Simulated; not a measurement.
# P4Ni4Y2, a composed functional: a self-consistent calculation at fixed positions

Program: an electronic-structure code (development build), plane waves with its own PAW datasets. The cell is strained, with displaced atoms. It was generated, and needn't be a real material.

## Input

Lengths are in Å, energies in eV and positions fractional. Keys for the starting density, mixing and convergence are left out.

```yaml
crystal:
  lattice:
    - [-1.902862, 5.807996, 4.730816]
    - [3.895686, 0.034155, -0.005171]
    - [1.971173, 1.975149, -4.751137]
  atoms:
    - { symbol: P, position: [0.190045, 0.369467, 0.438378] }
    - { symbol: P, position: [0.684202, 0.363655, 0.931055] }
    - { symbol: P, position: [0.315648, 0.623407, 0.053234] }
    - { symbol: P, position: [0.814831, 0.608467, 0.563619] }
    - { symbol: Ni, position: [0.3814, 0.258787, 0.872195] }
    - { symbol: Ni, position: [0.873092, 0.23588, 0.3741] }
    - { symbol: Ni, position: [0.13468, 0.750367, 0.625275] }
    - { symbol: Ni, position: [0.625332, 0.758387, 0.114477] }
    - { symbol: "Y", position: [0.991738, 0.994868, 0.003235] }
    - { symbol: "Y", position: [0.501312, 0.003488, 0.500037] }
kpoints:
  mp_grid: { grid: [3, 5, 4], shift: [0.0, 0.0, 0.5] }
magnetization:
  spin_polarized: false
scf:
  occupations: { method: cold, width: 0.0209 }
  lower_state_search: "off"
hamiltonian:
  pseudopotentials: { kind: paw }
  xc: { exchange: r2scan, correlation: pbesol }
total_charge: -1
basis:
  ecutwfc: 500
```

## Result

- Free energy: -34174.1725 eV per cell, -3417.4173 eV per atom (its zero depends on the PAW datasets)
- Energy extrapolated to zero smearing: -34174.1723 eV per cell
- Valence electrons: 115
- k-points at the start of the run: 30
- Spin: not polarised

Electrons near each atom are the smooth valence density's integral over a sphere (radii in Å: P 1.39, Ni 1.38, Y 1.40). The spheres may overlap, only waves up to 11 Å⁻¹ are summed, and the values aren't ionic charges.

| Atom | Electrons |
|---|---|
| P 1 | 5.08 |
| P 2 | 5.20 |
| P 3 | 5.12 |
| P 4 | 5.06 |
| Ni 5 | 18.33 |
| Ni 6 | 18.21 |
| Ni 7 | 18.26 |
| Ni 8 | 18.28 |
| Y 9 | 8.98 |
| Y 10 | 8.99 |

Long-wave Fourier components of the smooth valence density, as its integral over the cell times exp(-iG·r), in electrons:

| h k l | d, Å | Re | Im |
|---|---|---|---|
| 1 0 0 | 7.187 | -1.53 | 0.47 |
| 0 0 1 | 4.921 | 0.62 | 1.13 |
| 1 0 -1 | 4.743 | -48.4 | 3.39 |
| 1 0 1 | 3.607 | 5.50 | 0.00 |
| 1 -1 -1 | 3.607 | 5.59 | 0.97 |
| 0 1 0 | 3.600 | 6.95 | -0.28 |
| 2 0 0 | 3.594 | 4.71 | 0.73 |
| 0 1 1 | 3.452 | -1.27 | -1.04 |
| 2 0 -1 | 3.404 | 1.76 | 0.17 |
| 1 -1 0 | 3.403 | -0.36 | 2.02 |
| 1 1 0 | 3.062 | 2.11 | 2.42 |
| 2 -1 -1 | 3.035 | 0.58 | -0.82 |
| 1 1 1 | 2.777 | -37.2 | 0.93 |
| 2 -1 0 | 2.729 | -37.3 | 2.06 |

This state isn't known to be the ground state.
